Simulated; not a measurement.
# Cd2Ge2Li4Se8, r2SCAN: a self-consistent calculation at fixed positions

Program: an electronic-structure code (development build), plane waves with its own PAW datasets. The cell is a known structure type with other elements put in, then strained and with its atoms displaced. It was generated, and needn't be a real material.

## Input

Lengths are in Å, energies in eV and positions fractional. Keys for the starting density, mixing and convergence are left out.

```yaml
crystal:
  lattice:
    - [7.868217, 0.026924, -0.213491]
    - [0.023835, 7.417347, -0.154822]
    - [-0.175729, -0.14395, 6.390626]
  atoms:
    - { symbol: Cd, position: [0.012689, 0.859687, 0.384035] }
    - { symbol: Cd, position: [0.49991, 0.152564, 0.874015] }
    - { symbol: Ge, position: [0.495716, 0.845746, 0.403554] }
    - { symbol: Ge, position: [0.973794, 0.163902, 0.842364] }
    - { symbol: Li, position: [0.776983, 0.676916, 0.900479] }
    - { symbol: Li, position: [0.750196, 0.331738, 0.355937] }
    - { symbol: Li, position: [0.273723, 0.680531, 0.848387] }
    - { symbol: Li, position: [0.285274, 0.347178, 0.373976] }
    - { symbol: Se, position: [0.99235, 0.868975, 0.798818] }
    - { symbol: Se, position: [0.494642, 0.131893, 0.273124] }
    - { symbol: Se, position: [0.72575, 0.665724, 0.229283] }
    - { symbol: Se, position: [0.720824, 0.309863, 0.793661] }
    - { symbol: Se, position: [0.293601, 0.678405, 0.237647] }
    - { symbol: Se, position: [0.227862, 0.329348, 0.756016] }
    - { symbol: Se, position: [0.504193, 0.809887, 0.721317] }
    - { symbol: Se, position: [0.98857, 0.195775, 0.226945] }
kpoints:
  mp_grid: { grid: [3, 3, 3], shift: [0.5, 0.0, 0.5] }
magnetization:
  spin_polarized: false
scf:
  occupations: { method: fermi_dirac }
  lower_state_search: "off"
hamiltonian:
  pseudopotentials: { kind: paw }
  xc: r2scan
basis:
  ecutwfc: 500
```

## Result

- Free energy: -69798.2842 eV per cell, -4362.3928 eV per atom (its zero depends on the PAW datasets)
- Energy extrapolated to zero smearing: -69798.2842 eV per cell
- Valence electrons: 208
- k-points at the start of the run: 14
- Spin: not polarised

Electrons near each atom are the smooth valence density's integral over a sphere (radii in Å: Cd 1.40, Ge 1.40, Li 1.40, Se 1.40). The spheres may overlap, only waves up to 11 Å⁻¹ are summed, and the values aren't ionic charges.

| Atom | Electrons |
|---|---|
| Cd 1 | 18.63 |
| Cd 2 | 19.06 |
| Ge 3 | 13.57 |
| Ge 4 | 13.22 |
| Li 5 | 3.06 |
| Li 6 | 2.84 |
| Li 7 | 2.92 |
| Li 8 | 2.79 |
| Se 9 | 15.26 |
| Se 10 | 15.22 |
| Se 11 | 15.12 |
| Se 12 | 15.41 |
| Se 13 | 15.21 |
| Se 14 | 15.09 |
| Se 15 | 15.46 |
| Se 16 | 15.12 |

Long-wave Fourier components of the smooth valence density, as its integral over the cell times exp(-iG·r), in electrons:

| h k l | d, Å | Re | Im |
|---|---|---|---|
| 1 0 0 | 7.859 | -7.78 | 2.34 |
| 0 1 0 | 7.412 | 35.3 | -1.91 |
| 0 0 1 | 6.379 | 5.26 | 2.60 |
| 1 1 0 | 5.405 | 6.66 | -1.35 |
| 1 -1 0 | 5.379 | -0.82 | 3.56 |
| 1 0 -1 | 5.090 | 2.97 | 9.04 |
| 0 1 -1 | 4.941 | -34.7 | -31.5 |
| 1 0 1 | 4.826 | -0.01 | 5.43 |
| 0 1 1 | 4.735 | 24.9 | -25.1 |
| 1 1 -1 | 4.271 | 9.97 | 3.92 |
| 1 -1 -1 | 4.124 | -0.51 | -5.62 |
| 1 -1 1 | 4.100 | -3.29 | -3.42 |
| 1 1 1 | 3.991 | -6.15 | 3.40 |
| 2 0 0 | 3.930 | 47.1 | 1.81 |

This state isn't known to be the ground state.
